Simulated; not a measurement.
# RbF3V, r2SCAN: a self-consistent calculation at fixed positions

Program: an electronic-structure code (development build), plane waves with its own PAW datasets. The cell matches entry 4344528 of the Crystallography Open Database, at 1.017 times its volume per atom.

## Input

Lengths are in Å, energies in eV and positions fractional. Keys for the starting density, mixing and convergence are left out.

```yaml
crystal:
  lattice:
    - [4.205376, 0.0, 0.0]
    - [0.0, 4.205376, 0.0]
    - [0.0, 0.0, 4.205376]
  atoms:
    - { symbol: Rb, position: [0.0, 0.0, 0.0] }
    - { symbol: F, position: [0.5, 0.5, 0.0] }
    - { symbol: F, position: [0.0, 0.5, 0.5] }
    - { symbol: F, position: [0.5, 0.0, 0.5] }
    - { symbol: V, position: [0.5, 0.5, 0.5] }
kpoints:
  mp_grid: { grid: [4, 4, 4], shift: [0.0, 0.0, 0.0] }
magnetization:
  spin_polarized: false
scf:
  occupations: { method: fermi_dirac }
  lower_state_search: "off"
hamiltonian:
  pseudopotentials: { kind: paw }
  xc: r2scan
basis:
  ecutwfc: 500
```

## Result

- Free energy: -8628.6418 eV per cell, -1725.7284 eV per atom (its zero depends on the PAW datasets)
- Energy extrapolated to zero smearing: -8628.5207 eV per cell
- Valence electrons: 43
- k-points at the start of the run: 10
- Spin: not polarised

Electrons near each atom are the smooth valence density's integral over a sphere (radii in Å: Rb 1.40, F 0.96, V 1.40). The spheres may overlap, only waves up to 11 Å⁻¹ are summed, and the values aren't ionic charges.

| Atom | Electrons |
|---|---|
| Rb 1 | 7.47 |
| F 2 | 6.74 |
| F 3 | 6.74 |
| F 4 | 6.74 |
| V 5 | 12.15 |

Long-wave Fourier components of the smooth valence density, as its integral over the cell times exp(-iG·r), in electrons:

| h k l | d, Å | Re | Im |
|---|---|---|---|
| 0 0 1 | 4.205 | -10.4 | 0.00 |
| 0 1 0 | 4.205 | -10.4 | 0.00 |
| 1 0 0 | 4.205 | -10.4 | 0.00 |
| 0 1 1 | 2.974 | 6.93 | 0.00 |
| 0 1 -1 | 2.974 | 6.93 | 0.00 |
| 1 0 1 | 2.974 | 6.93 | 0.00 |
| 1 0 -1 | 2.974 | 6.93 | 0.00 |
| 1 1 0 | 2.974 | 6.93 | 0.00 |
| 1 -1 0 | 2.974 | 6.93 | 0.00 |
| 1 1 1 | 2.428 | 10.3 | 0.00 |
| 1 1 -1 | 2.428 | 10.3 | 0.00 |
| 1 -1 1 | 2.428 | 10.3 | 0.00 |
| 1 -1 -1 | 2.428 | 10.3 | 0.00 |
| 0 0 2 | 2.103 | 20.9 | 0.00 |

This state isn't known to be the ground state.
